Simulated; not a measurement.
# B4Lu2, r2SCAN: a self-consistent calculation at fixed positions

Program: an electronic-structure code (development build), plane waves with its own PAW datasets. The cell is a slab in vacuum. It was generated, and needn't be a real material.

## Input

Lengths are in Å, energies in eV and positions fractional. Keys for the starting density, mixing and convergence are left out.

```yaml
crystal:
  lattice:
    - [3.170762, 0.0, 0.0]
    - [-0.045371, 3.781447, 0.0]
    - [0.0, 0.0, 14.590244]
  atoms:
    - { symbol: B, position: [0.584122, 0.503855, 0.029871] }
    - { symbol: B, position: [0.122535, 0.524093, 0.219475] }
    - { symbol: B, position: [0.101147, 0.508984, 0.091491] }
    - { symbol: B, position: [0.644228, 0.497196, 0.277137] }
    - { symbol: Lu, position: [0.613985, 0.979242, 0.156642] }
    - { symbol: Lu, position: [0.14511, 0.994292, 0.338469] }
kpoints:
  mp_grid: { grid: [6, 5, 1], shift: [0.5, 0.0, 0.0] }
magnetization:
  spin_polarized: false
scf:
  occupations: { method: fermi_dirac, width: 0.0162 }
  lower_state_search: "off"
hamiltonian:
  pseudopotentials: { kind: paw }
  xc: r2scan
basis:
  ecutwfc: 500
```

## Result

- Free energy: -30112.7961 eV per cell, -5018.7993 eV per atom (its zero depends on the PAW datasets)
- Energy extrapolated to zero smearing: -30112.7933 eV per cell
- Valence electrons: 62
- k-points at the start of the run: 15
- Spin: not polarised

Electrons near each atom are the smooth valence density's integral over a sphere (radii in Å: B 1.15, Lu 1.40). The spheres may overlap, only waves up to 11 Å⁻¹ are summed, and the values aren't ionic charges.

| Atom | Electrons |
|---|---|
| B 1 | 2.55 |
| B 2 | 3.20 |
| B 3 | 3.02 |
| B 4 | 3.04 |
| Lu 5 | 23.21 |
| Lu 6 | 23.04 |

Long-wave Fourier components of the smooth valence density, as the integral over the cell of the density times exp(-iG·r), in electrons:

| h k l | d, Å | Re | Im |
|---|---|---|---|
| 0 0 1 | 14.590 | 6.07 | -49.1 |
| 0 0 2 | 7.295 | -20.8 | -4.08 |
| 0 0 3 | 4.863 | 1.81 | -5.40 |
| 0 1 0 | 3.781 | 31.0 | 3.64 |
| 0 1 1 | 3.660 | 0.39 | -25.8 |
| 0 1 -1 | 3.660 | -5.60 | 28.2 |
| 0 0 4 | 3.648 | -22.1 | -4.22 |
| 0 1 2 | 3.357 | -12.4 | 0.34 |
| 0 1 -2 | 3.357 | -16.1 | -3.10 |
| 1 0 0 | 3.171 | -2.40 | -2.33 |
| 1 0 1 | 3.098 | -14.8 | 14.4 |
| 1 0 -1 | 3.098 | -10.3 | 11.5 |
| 0 1 3 | 2.985 | 0.04 | -6.62 |
| 0 1 -3 | 2.985 | -0.79 | 3.15 |

This state isn't known to be the ground state.
